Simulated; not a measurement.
# K3GeO6, a composed functional: a self-consistent calculation at fixed positions

Program: an electronic-structure code (development build), plane waves with its own PAW datasets. The cell is a known structure type with other elements put in, then strained and with its atoms displaced. It was generated, and needn't be a real material.

## Input

Lengths are in Å, energies in eV and positions fractional. Keys for the starting density, mixing and convergence are left out.

```yaml
crystal:
  lattice:
    - [0.019958, 4.04366, 4.026223]
    - [4.027444, 0.028042, 4.01814]
    - [4.02892, 4.037053, 0.026566]
  atoms:
    - { symbol: K, position: [0.249768, 0.265237, 0.247566] }
    - { symbol: K, position: [0.779528, 0.719709, 0.741156] }
    - { symbol: K, position: [0.997658, 0.031031, 0.993475] }
    - { symbol: Ge, position: [0.501511, 0.499425, 0.486415] }
    - { symbol: O, position: [0.712816, 0.306495, 0.284985] }
    - { symbol: O, position: [0.318639, 0.704597, 0.281855] }
    - { symbol: O, position: [0.297166, 0.724438, 0.689675] }
    - { symbol: O, position: [0.672747, 0.289529, 0.735879] }
    - { symbol: O, position: [0.300052, 0.294945, 0.6964] }
    - { symbol: O, position: [0.687167, 0.761964, 0.279403] }
kpoints:
  mp_grid: { grid: [2, 2, 2], shift: [0, 0, 0] }
magnetization:
  spin_polarized: false
scf:
  occupations: { method: fermi_dirac }
hamiltonian:
  pseudopotentials: { kind: paw }
  xc:
    exchange: hjs_pbesol
    correlation: pbesol
    exx: { coeff: 0.16, omega: 0.296 }
basis:
  ecutwfc: 420
```

## Result

The hybrid ran on the mesh above. Its free energy and density were then corrected to a 4×4×4 mesh, by adding the change that a PBEsol run showed between the two meshes.

- Free energy: -12181.2405 eV per cell, -1218.1240 eV per atom (its zero depends on the PAW datasets)
- Valence electrons: 77
- k-points at the start of the run: 8
- Spin: not polarised

Electrons near each atom are the smooth valence density's integral over a sphere (radii in Å: K 1.40, Ge 1.40, O 0.95). The spheres may overlap, only waves up to 11 Å⁻¹ are summed, and the values aren't ionic charges.

| Atom | Electrons |
|---|---|
| K 1 | 7.87 |
| K 2 | 7.87 |
| K 3 | 8.20 |
| Ge 4 | 18.69 |
| O 5 | 5.77 |
| O 6 | 5.76 |
| O 7 | 5.56 |
| O 8 | 5.60 |
| O 9 | 5.70 |
| O 10 | 5.52 |

Long-wave Fourier components of the smooth valence density, as its integral over the cell times exp(-iG·r), in electrons:

| h k l | d, Å | Re | Im |
|---|---|---|---|
| 1 1 1 | 4.668 | -12.4 | -1.64 |
| 1 0 0 | 4.637 | -14.7 | -0.07 |
| 0 0 1 | 4.627 | -12.3 | -1.13 |
| 0 1 0 | 4.625 | -13.3 | -1.13 |
| 1 0 1 | 4.026 | 16.7 | 3.82 |
| 0 1 1 | 4.018 | 16.4 | -2.27 |
| 1 1 0 | 4.009 | 15.8 | -0.22 |
| 2 1 1 | 2.853 | 18.9 | -1.54 |
| 1 1 2 | 2.852 | 17.5 | 1.74 |
| 1 2 1 | 2.844 | 16.7 | 2.70 |
| 1 -1 0 | 2.837 | 17.5 | 0.81 |
| 1 0 -1 | 2.832 | 17.4 | -0.52 |
| 0 1 -1 | 2.829 | 16.4 | -1.87 |
| 2 1 2 | 2.437 | -2.81 | -2.19 |

This state isn't known to be the ground state.
